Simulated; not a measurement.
# Cl7Mg2K3, a composed functional: a self-consistent calculation at fixed positions

Program: an electronic-structure code (development build), plane waves with its own PAW datasets. The cell is a known structure type with other elements put in, then strained and with its atoms displaced. It was generated, and needn't be a real material.

## Input

Lengths are in Å, energies in eV and positions fractional. Keys for the starting density, mixing and convergence are left out.

```yaml
crystal:
  lattice:
    - [-0.041233, 4.873051, -0.121168]
    - [4.769057, -0.041233, 0.03602]
    - [2.270117, 2.731426, -12.654874]
  atoms:
    - { symbol: Cl, position: [0.483838, 0.456417, 0.009345] }
    - { symbol: Cl, position: [0.538841, 0.039169, 0.814584] }
    - { symbol: Cl, position: [0.132826, 0.588167, 0.802665] }
    - { symbol: Cl, position: [0.48398, 0.922341, 0.171542] }
    - { symbol: Cl, position: [0.868692, 0.374064, 0.207607] }
    - { symbol: Mg, position: [0.338731, 0.407909, 0.175207] }
    - { symbol: Mg, position: [0.534069, 0.573797, 0.78541] }
    - { symbol: K, position: [0.173628, 0.166686, 0.629717] }
    - { symbol: K, position: [0.93814, 0.731607, 0.373365] }
    - { symbol: Cl, position: [0.354094, 0.351928, 0.379547] }
    - { symbol: Cl, position: [0.662821, 0.677555, 0.602264] }
    - { symbol: K, position: [0.069412, 0.004996, 0.997822] }
kpoints:
  mp_grid: { grid: [4, 4, 2], shift: [0.5, 0.0, 0.5] }
magnetization:
  spin_polarized: false
scf:
  occupations: { method: fermi_dirac, width: 0.0175 }
  lower_state_search: "off"
hamiltonian:
  pseudopotentials: { kind: paw }
  xc: { exchange: { rpw86: 0.67, b88: 0.33 }, correlation: pbe }
basis:
  ecutwfc: 420
```

## Result

- Free energy: -16173.5983 eV per cell, -1347.7999 eV per atom (its zero depends on the PAW datasets)
- Energy extrapolated to zero smearing: -16173.5983 eV per cell
- Valence electrons: 96
- k-points at the start of the run: 16
- Spin: not polarised

Electrons near each atom are the smooth valence density's integral over a sphere (radii in Å: Cl 1.28, Mg 1.40, K 1.40). The spheres may overlap, only waves up to 11 Å⁻¹ are summed, and the values aren't ionic charges.

| Atom | Electrons |
|---|---|
| Cl 1 | 6.37 |
| Cl 2 | 6.33 |
| Cl 3 | 6.45 |
| Cl 4 | 6.31 |
| Cl 5 | 6.33 |
| Mg 6 | 9.47 |
| Mg 7 | 9.77 |
| K 8 | 7.81 |
| K 9 | 7.86 |
| Cl 10 | 6.26 |
| Cl 11 | 6.28 |
| K 12 | 7.84 |

Long-wave Fourier components of the smooth valence density, as its integral over the cell times exp(-iG·r), in electrons:

| h k l | d, Å | Re | Im |
|---|---|---|---|
| 0 0 1 | 12.600 | 9.47 | 0.06 |
| 0 0 2 | 6.300 | -15.7 | -3.59 |
| 1 0 1 | 4.824 | -8.90 | -9.99 |
| 1 0 0 | 4.736 | -11.8 | -11.2 |
| 0 1 0 | 4.697 | -14.1 | -0.90 |
| 0 1 1 | 4.673 | -6.29 | -0.59 |
| 1 0 2 | 4.306 | 6.48 | 4.02 |
| 0 0 3 | 4.200 | -4.32 | -5.72 |
| 0 1 -1 | 4.172 | 8.08 | -6.41 |
| 1 0 -1 | 4.124 | -5.27 | 1.00 |
| 0 1 2 | 4.121 | 2.27 | -3.17 |
| 1 0 3 | 3.592 | 13.7 | 4.86 |
| 0 1 -2 | 3.489 | 19.8 | 1.74 |
| 0 1 3 | 3.439 | 15.5 | 5.98 |

This state isn't known to be the ground state.
